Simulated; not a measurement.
# FeAg2S4, PBE +U: a self-consistent calculation at fixed positions

Program: an electronic-structure code (development build), plane waves with its own PAW datasets. The cell is a crystal's, with a point defect. It was generated, and needn't be a real material.

## Input

Lengths are in Å, energies in eV and positions fractional. Keys for the starting density, mixing and convergence are left out.

```yaml
crystal:
  lattice:
    - [0.018845, 5.792234, -0.011777]
    - [5.740328, 0.018845, 0.08699]
    - [2.796537, 2.916783, -5.375816]
  atoms:
    - { symbol: Fe, position: [0.996764, 0.992026, 0.007126], spin: 4.0 }
    - { symbol: Ag, position: [0.286361, 0.75481, 0.470735] }
    - { symbol: Ag, position: [0.771521, 0.270092, 0.504493] }
    - { symbol: S, position: [0.306968, 0.33454, 0.764664] }
    - { symbol: S, position: [0.681333, 0.108499, 0.230357] }
    - { symbol: S, position: [0.943364, 0.852248, 0.723025] }
    - { symbol: S, position: [0.122535, 0.648756, 0.238548] }
kpoints:
  mp_grid: { grid: [4, 4, 4], shift: [0.5, 0.0, 0.5] }
magnetization:
  spin_polarized: true
scf:
  occupations: { method: fermi_dirac, width: 0.0275 }
hamiltonian:
  pseudopotentials: { kind: paw }
  xc: pbe
  hubbard:
    sites: [{ species: Fe, l: d, u_eff: 5.44 }]
    projectors: all-electron-ortho-atomic
basis:
  ecutwfc: 420
```

## Result

- Free energy: -23265.4130 eV per cell, -3323.6304 eV per atom (its zero depends on the PAW datasets)
- Energy extrapolated to zero smearing: -23265.4053 eV per cell
- Valence electrons: 78
- k-points at the start of the run: 32
- Spin: collinear
- Total spin moment of the cell: about 2.2 μB

Electrons near each atom are the smooth valence density's integral over a sphere (radii in Å: Fe 1.40, Ag 1.40, S 1.32). The spheres may overlap, only waves up to 11 Å⁻¹ are summed, and the values aren't ionic charges. The spin moments are the program's own, from other spheres that don't overlap.

| Atom | Electrons | Spin moment, μB |
|---|---|---|
| Fe 1 | 15.65 | 3.34 |
| Ag 2 | 18.24 | -0.22 |
| Ag 3 | 17.96 | -0.14 |
| S 4 | 5.30 | -0.13 |
| S 5 | 5.34 | -0.09 |
| S 6 | 5.25 | -0.28 |
| S 7 | 5.29 | -0.20 |

Eigenvalues of the Hubbard occupation matrices (spin up; spin down):

- Fe 1 3d: 0.96 0.98 0.98 0.99 0.99; 0.10 0.12 0.33 0.36 0.42

Long-wave Fourier components of the smooth valence density, as its integral over the cell times exp(-iG·r), in electrons:

| h k l | d, Å | Re | Im |
|---|---|---|---|
| 0 0 1 | 5.412 | -18.0 | -3.21 |
| 0 1 0 | 5.135 | 13.5 | 1.25 |
| 1 0 1 | 5.116 | 14.6 | 0.66 |
| 1 0 0 | 5.098 | 16.3 | -1.12 |
| 0 1 1 | 5.007 | 19.3 | -1.38 |
| 1 1 1 | 4.090 | -15.6 | 3.29 |
| 1 -1 0 | 4.063 | -16.8 | 2.32 |
| 1 1 0 | 3.293 | 37.7 | 4.97 |
| 1 -1 1 | 3.288 | 39.6 | 9.90 |
| 1 1 2 | 3.234 | 39.0 | -14.3 |
| 1 -1 -1 | 3.211 | 34.5 | -14.6 |
| 0 1 -1 | 3.097 | 8.89 | 0.98 |
| 1 0 2 | 3.068 | 14.3 | -0.76 |
| 1 0 -1 | 3.056 | 12.3 | -1.22 |

This state isn't known to be the ground state.
